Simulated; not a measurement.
# I2OC5H3, r2SCAN with spin-orbit coupling: a self-consistent calculation at fixed positions

Program: an electronic-structure code (development build), plane waves with its own PAW datasets. The cell is a known structure type with other elements put in, at an estimated volume. It was generated, and needn't be a real material.

## Input

Lengths are in Å, energies in eV and positions fractional. Keys for the starting density, mixing and convergence are left out.

```yaml
crystal:
  lattice:
    - [-3.428901, 0.0, 3.122493]
    - [3.428901, 0.0, 3.122493]
    - [0.0, 8.572883, 3.122493]
  atoms:
    - { symbol: I, position: [0.02609, 0.02609, 0.65822] }
    - { symbol: I, position: [0.68431, 0.68431, 0.34178] }
    - { symbol: O, position: [0.7865, 0.7865, 0.0] }
    - { symbol: C, position: [0.7396, 0.7396, 0.8684] }
    - { symbol: C, position: [0.608, 0.608, 0.1316] }
    - { symbol: C, position: [0.5213, 0.5213, 0.858] }
    - { symbol: C, position: [0.3793, 0.3793, 0.142] }
    - { symbol: H, position: [0.493913, 0.493913, 0.747531] }
    - { symbol: H, position: [0.241444, 0.241444, 0.252469] }
    - { symbol: C, position: [0.342, 0.342, 0.0] }
    - { symbol: H, position: [0.169305, 0.169305, 0.0] }
kpoints:
  mp_grid: { grid: [4, 4, 2], shift: [0.5, 0.5, 0.0] }
magnetization:
  noncollinear: true
  spin_orbit: true
scf:
  occupations: { method: cold, width: 0.0692 }
hamiltonian:
  pseudopotentials: { kind: paw_fr }
  xc: r2scan
basis:
  ecutwfc: 500
```

## Result

- Free energy: -16902.0157 eV per cell, -1536.5469 eV per atom (its zero depends on the PAW datasets)
- Energy extrapolated to zero smearing: -16902.0149 eV per cell
- Valence electrons: 63
- k-points at the start of the run: 12
- Spin: spinor wavefunctions, with every site's spin moment under 0.01 μB

Electrons near each atom are the smooth valence density's integral over a sphere (radii in Å: I 1.40, O 0.95, C 1.06, H 0.66). The spheres may overlap, only waves up to 11 Å⁻¹ are summed, and the values aren't ionic charges.

| Atom | Electrons |
|---|---|
| I 1 | 15.12 |
| I 2 | 15.12 |
| O 3 | 6.13 |
| C 4 | 4.67 |
| C 5 | 4.67 |
| C 6 | 4.70 |
| C 7 | 4.70 |
| H 8 | 0.88 |
| H 9 | 0.88 |
| C 10 | 4.73 |
| H 11 | 0.88 |

Long-wave Fourier components of the smooth valence density, as its integral over the cell times exp(-iG·r), in electrons:

| h k l | d, Å | Re | Im |
|---|---|---|---|
| 0 0 1 | 8.573 | 2.91 | 0.00 |
| 0 1 0 | 4.458 | -1.09 | 13.8 |
| 0 1 1 | 4.458 | -1.09 | 13.8 |
| 1 0 0 | 4.458 | -1.09 | 13.8 |
| 1 0 1 | 4.458 | -1.09 | 13.8 |
| 0 0 2 | 4.286 | -4.93 | 0.00 |
| 0 1 2 | 3.592 | -15.5 | -14.8 |
| 0 1 -1 | 3.592 | -15.5 | -14.8 |
| 1 0 2 | 3.592 | -15.5 | -14.8 |
| 1 0 -1 | 3.592 | -15.5 | -14.8 |
| 1 -1 0 | 3.429 | 41.6 | 0.00 |
| 1 -1 1 | 3.184 | 2.39 | 0.00 |
| 1 -1 -1 | 3.184 | 2.39 | 0.00 |
| 1 1 1 | 3.123 | -9.18 | 24.1 |

A later search on this cell and these settings reached a lower state, so the state above isn't the ground state.
